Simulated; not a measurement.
# Mg2Ti4O8, PBE +U: a self-consistent calculation at fixed positions

Program: an electronic-structure code (development build), plane waves with its own PAW datasets. The cell is a known structure type with other elements put in, at an estimated volume. It was generated, and needn't be a real material.

## Input

Lengths are in Å, energies in eV and positions fractional. Keys for the starting density, mixing and convergence are left out.

```yaml
crystal:
  lattice:
    - [0.0, 4.17467364, 4.17467364]
    - [4.17467364, 0.0, 4.17467364]
    - [4.17467364, 4.17467364, 0.0]
  atoms:
    - { symbol: Mg, position: [0.0, 0.0, 0.0] }
    - { symbol: Mg, position: [0.25, 0.25, 0.25] }
    - { symbol: Ti, position: [0.625, 0.625, 0.625], spin: 1.0 }
    - { symbol: Ti, position: [0.125, 0.625, 0.625], spin: 1.0 }
    - { symbol: Ti, position: [0.625, 0.625, 0.125], spin: 1.0 }
    - { symbol: Ti, position: [0.625, 0.125, 0.625], spin: 1.0 }
    - { symbol: O, position: [0.3855, 0.3855, 0.3855] }
    - { symbol: O, position: [0.4065, 0.8645, 0.8645] }
    - { symbol: O, position: [0.3855, 0.3855, 0.8435] }
    - { symbol: O, position: [0.8645, 0.4065, 0.8645] }
    - { symbol: O, position: [0.8435, 0.3855, 0.3855] }
    - { symbol: O, position: [0.8645, 0.8645, 0.8645] }
    - { symbol: O, position: [0.3855, 0.8435, 0.3855] }
    - { symbol: O, position: [0.8645, 0.8645, 0.4065] }
kpoints:
  mp_grid: { grid: [4, 4, 4], shift: [0.0, 0.0, 0.0] }
magnetization:
  spin_polarized: true
scf:
  occupations: { method: fermi_dirac }
hamiltonian:
  pseudopotentials: { kind: paw }
  xc: pbe
  hubbard:
    projectors: all-electron-ortho-atomic
    sites: [{ species: Ti, l: d, u_eff: 5.25 }]
basis:
  ecutwfc: 420
```

## Result

- Free energy: -18390.1466 eV per cell, -1313.5819 eV per atom (its zero depends on the PAW datasets)
- Energy extrapolated to zero smearing: -18390.1466 eV per cell
- Valence electrons: 116
- k-points at the start of the run: 36 (the crystal's symmetry wasn't imposed)
- Spin: collinear
- Total spin moment of the cell: about 4.0 μB

Electrons near each atom are the smooth valence density's integral over a sphere (radii in Å: Mg 1.40, Ti 1.40, O 0.95). The spheres may overlap, only waves up to 11 Å⁻¹ are summed, and the values aren't ionic charges. The spin moments are the program's own, from other spheres that don't overlap.

| Atom | Electrons | Spin moment, μB |
|---|---|---|
| Mg 1 | 9.88 | 0.00 |
| Mg 2 | 9.88 | 0.00 |
| Ti 3 | 11.81 | 0.69 |
| Ti 4 | 11.82 | 0.71 |
| Ti 5 | 11.82 | 0.70 |
| Ti 6 | 11.83 | 0.71 |
| O 7 | 5.87 | 0.01 |
| O 8 | 5.87 | 0.01 |
| O 9 | 5.87 | 0.01 |
| O 10 | 5.87 | 0.01 |
| O 11 | 5.87 | 0.01 |
| O 12 | 5.87 | 0.01 |
| O 13 | 5.87 | 0.01 |
| O 14 | 5.87 | 0.01 |

Long-wave Fourier components of the smooth valence density, as its integral over the cell times exp(-iG·r), in electrons:

| h k l | d, Å | Re | Im |
|---|---|---|---|
| 0 0 1 | 4.821 | -8.08 | 8.08 |
| 0 1 0 | 4.821 | -8.08 | 8.08 |
| 1 0 0 | 4.821 | -8.04 | 8.04 |
| 1 1 1 | 4.821 | -8.04 | -8.04 |
| 0 1 1 | 4.175 | 0.00 | 0.03 |
| 1 1 0 | 4.175 | 0.00 | 0.03 |
| 1 2 1 | 2.952 | 14.8 | 0.00 |
| 2 1 1 | 2.952 | 14.8 | 0.00 |
| 0 1 -1 | 2.952 | 14.8 | 0.00 |
| 1 0 -1 | 2.952 | 14.8 | 0.00 |
| 1 1 2 | 2.952 | 14.7 | 0.00 |
| 1 -1 0 | 2.952 | 14.7 | 0.00 |
| 0 1 2 | 2.517 | 14.6 | 14.6 |
| 0 2 1 | 2.517 | 14.7 | 14.7 |

This state isn't known to be the ground state.
